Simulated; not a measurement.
# Ge2Pr2, PBE: a self-consistent calculation at fixed positions

Program: an electronic-structure code (development build), plane waves with its own PAW datasets. The cell is strained, with displaced atoms. It was generated, and needn't be a real material.

## Input

Lengths are in Å, energies in eV and positions fractional. Keys for the starting density, mixing and convergence are left out.

```yaml
crystal:
  lattice:
    - [4.442642, -0.113379, -0.023354]
    - [2.361943, -5.677306, -0.022841]
    - [0.021214, -0.008176, -4.093613]
  atoms:
    - { symbol: Ge, position: [0.110864, 0.859069, 0.71312] }
    - { symbol: Ge, position: [0.886262, 0.163234, 0.268158] }
    - { symbol: Pr, position: [0.331443, 0.307355, 0.738195] }
    - { symbol: Pr, position: [0.599366, 0.725989, 0.281124] }
kpoints:
  mp_grid: { grid: [5, 3, 5], shift: [0.5, 0.0, 0.5] }
magnetization:
  spin_polarized: false
scf:
  occupations: { method: fermi_dirac }
  lower_state_search: "off"
hamiltonian:
  pseudopotentials: { kind: paw }
  xc: pbe
basis:
  ecutwfc: 420
```

## Result

- Free energy: -22460.5293 eV per cell, -5615.1323 eV per atom (its zero depends on the PAW datasets)
- Energy extrapolated to zero smearing: -22460.0866 eV per cell
- Valence electrons: 54
- k-points at the start of the run: 38
- Spin: not polarised

Electrons near each atom are the smooth valence density's integral over a sphere (radii in Å: Ge 1.40, Pr 1.40). The spheres may overlap, only waves up to 11 Å⁻¹ are summed, and the values aren't ionic charges.

| Atom | Electrons |
|---|---|
| Ge 1 | 13.09 |
| Ge 2 | 13.01 |
| Pr 3 | 10.43 |
| Pr 4 | 10.48 |

Long-wave Fourier components of the smooth valence density, as the integral over the cell of the density times exp(-iG·r), in electrons:

| h k l | d, Å | Re | Im |
|---|---|---|---|
| 0 1 0 | 5.615 | 9.30 | -0.47 |
| 1 1 0 | 4.201 | 13.1 | -2.39 |
| 0 0 1 | 4.093 | -6.06 | -0.11 |
| 1 0 0 | 4.058 | 6.74 | -2.15 |
| 0 1 1 | 3.313 | -6.12 | -1.90 |
| 0 1 -1 | 3.302 | 2.69 | -1.36 |
| 1 1 1 | 2.948 | -16.0 | -0.38 |
| 1 2 0 | 2.936 | 16.9 | -0.80 |
| 1 1 -1 | 2.916 | 10.8 | 1.48 |
| 1 0 1 | 2.894 | 18.2 | 2.03 |
| 1 0 -1 | 2.870 | -21.0 | -1.08 |
| 0 2 0 | 2.808 | -14.9 | 2.74 |
| 1 -1 0 | 2.793 | 6.62 | 2.66 |
| 1 2 1 | 2.396 | -19.7 | 1.35 |

This state isn't known to be the ground state. Spin polarisation was switched off, and a magnetic state may lie much lower.
